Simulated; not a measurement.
# Ca4Si4Mg4, r2SCAN: a self-consistent calculation at fixed positions

Program: an electronic-structure code (development build), plane waves with its own PAW datasets. The cell is strained, with displaced atoms. It was generated, and needn't be a real material.

## Input

Lengths are in Å, energies in eV and positions fractional. Keys for the starting density, mixing and convergence are left out.

```yaml
crystal:
  lattice:
    - [7.498562, 0.023763, -0.02168]
    - [0.014074, 4.461599, -0.00693]
    - [-0.024115, -0.013015, 8.393944]
  atoms:
    - { symbol: Ca, position: [0.036927, 0.263434, 0.675805] }
    - { symbol: Ca, position: [0.479099, 0.764625, 0.185317] }
    - { symbol: Ca, position: [0.506554, 0.263268, 0.826988] }
    - { symbol: Ca, position: [0.977394, 0.755125, 0.328793] }
    - { symbol: Si, position: [0.288852, 0.246829, 0.388715] }
    - { symbol: Si, position: [0.233361, 0.740531, 0.886031] }
    - { symbol: Si, position: [0.772018, 0.245744, 0.117472] }
    - { symbol: Si, position: [0.733281, 0.758972, 0.611668] }
    - { symbol: Mg, position: [0.133779, 0.267911, 0.061446] }
    - { symbol: Mg, position: [0.348117, 0.742125, 0.556954] }
    - { symbol: Mg, position: [0.636688, 0.264925, 0.445527] }
    - { symbol: Mg, position: [0.851069, 0.747362, 0.934556] }
kpoints:
  mp_grid: { grid: [3, 4, 2], shift: [0.5, 0.5, 0.0] }
magnetization:
  spin_polarized: false
scf:
  occupations: { method: cold, width: 0.0262 }
  lower_state_search: "off"
hamiltonian:
  pseudopotentials: { kind: paw }
  xc: r2scan
basis:
  ecutwfc: 500
```

## Result

- Free energy: -17554.3999 eV per cell, -1462.8667 eV per atom (its zero depends on the PAW datasets)
- Energy extrapolated to zero smearing: -17554.3999 eV per cell
- Valence electrons: 96
- k-points at the start of the run: 12
- Spin: not polarised

Electrons near each atom are the smooth valence density's integral over a sphere (radii in Å: Ca 1.40, Si 1.40, Mg 1.40). The spheres may overlap, only waves up to 11 Å⁻¹ are summed, and the values aren't ionic charges.

| Atom | Electrons |
|---|---|
| Ca 1 | 8.41 |
| Ca 2 | 8.41 |
| Ca 3 | 8.40 |
| Ca 4 | 8.40 |
| Si 5 | 3.30 |
| Si 6 | 3.25 |
| Si 7 | 3.23 |
| Si 8 | 3.22 |
| Mg 9 | 8.94 |
| Mg 10 | 8.99 |
| Mg 11 | 8.99 |
| Mg 12 | 8.92 |

Long-wave Fourier components of the smooth valence density, as the integral over the cell of the density times exp(-iG·r), in electrons:

| h k l | d, Å | Re | Im |
|---|---|---|---|
| 0 0 1 | 8.394 | -1.04 | 0.13 |
| 1 0 0 | 7.498 | -0.34 | -1.45 |
| 1 0 -1 | 5.608 | 6.36 | 0.37 |
| 1 0 1 | 5.576 | 8.41 | 1.20 |
| 0 1 0 | 4.462 | -2.48 | 0.08 |
| 0 0 2 | 4.197 | 8.12 | 1.01 |
| 0 1 -1 | 3.945 | -7.15 | 0.85 |
| 0 1 1 | 3.935 | 7.31 | -2.10 |
| 1 1 0 | 3.845 | -1.49 | 1.05 |
| 1 -1 0 | 3.824 | 0.74 | 0.21 |
| 2 0 0 | 3.749 | 11.0 | 0.06 |
| 1 0 -2 | 3.671 | 12.1 | 1.82 |
| 1 0 2 | 3.653 | -11.6 | -0.58 |
| 1 1 -1 | 3.503 | -15.5 | 0.32 |

This state isn't known to be the ground state.
